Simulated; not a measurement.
# Tb2N2, PBE +U: a self-consistent calculation at fixed positions

Program: an electronic-structure code (development build), plane waves with its own PAW datasets. The cell is a known structure type with other elements put in, at an estimated volume. It was generated, and needn't be a real material.

## Input

Lengths are in Å, energies in eV and positions fractional. Keys for the starting density, mixing and convergence are left out.

```yaml
crystal:
  lattice:
    - [4.94569595, 2.47284797, 2.47284797]
    - [2.47284797, 4.94569595, 2.47284797]
    - [2.47284797, 2.47284797, 4.94569595]
  atoms:
    - { symbol: Tb, position: [0.0, 0.0, 0.0], spin: 6.0 }
    - { symbol: Tb, position: [0.5, 0.5, 0.5], spin: 6.0 }
    - { symbol: "N", position: [0.25, 0.25, 0.25] }
    - { symbol: "N", position: [0.75, 0.75, 0.75] }
kpoints:
  mp_grid: { grid: [6, 6, 6], shift: [0.5, 0.5, 0.5] }
magnetization:
  spin_polarized: true
scf:
  occupations: { method: fermi_dirac }
hamiltonian:
  pseudopotentials: { kind: paw }
  xc: pbe
  hubbard:
    projectors: all-electron-ortho-atomic
    sites: [{ species: Tb, l: f, u_eff: 3.42 }]
basis:
  ecutwfc: 420
```

## Result

- Free energy: -20661.3266 eV per cell, -5165.3316 eV per atom (its zero depends on the PAW datasets)
- Energy extrapolated to zero smearing: -20661.3230 eV per cell
- Valence electrons: 48
- k-points at the start of the run: 28
- Spin: collinear
- Total spin moment of the cell: about 12.0 μB

Electrons near each atom are the smooth valence density's integral over a sphere (radii in Å: Tb 1.40, N 1.02). The spheres may overlap, only waves up to 11 Å⁻¹ are summed, and the values aren't ionic charges. The spin moments are the program's own, from other spheres that don't overlap.

| Atom | Electrons | Spin moment, μB |
|---|---|---|
| Tb 1 | 16.83 | 5.93 |
| Tb 2 | 16.83 | 5.93 |
| N 3 | 4.81 | -0.09 |
| N 4 | 4.81 | -0.09 |

Long-wave Fourier components of the smooth valence density, as its integral over the cell times exp(-iG·r), in electrons:

| h k l | d, Å | Re | Im |
|---|---|---|---|
| 1 0 1 | 2.855 | 15.4 | 0.00 |
| 0 1 1 | 2.855 | 15.4 | 0.00 |
| 1 1 0 | 2.855 | 15.4 | 0.00 |
| 2 2 2 | 2.855 | 15.4 | 0.00 |
| 2 1 1 | 2.473 | 25.2 | 0.00 |
| 1 2 1 | 2.473 | 25.2 | 0.00 |
| 1 1 2 | 2.473 | 25.2 | 0.00 |
| 1 -1 0 | 1.749 | 15.4 | 0.00 |
| 0 1 -1 | 1.749 | 15.4 | 0.00 |
| 1 0 -1 | 1.749 | 15.4 | 0.00 |
| 3 2 3 | 1.749 | 15.4 | 0.00 |
| 3 3 2 | 1.749 | 15.4 | 0.00 |
| 2 3 3 | 1.749 | 15.4 | 0.00 |
| 0 2 0 | 1.491 | 7.20 | 0.00 |

This state isn't known to be the ground state. An open f shell has many self-consistent states, and a run often ends in a higher one.
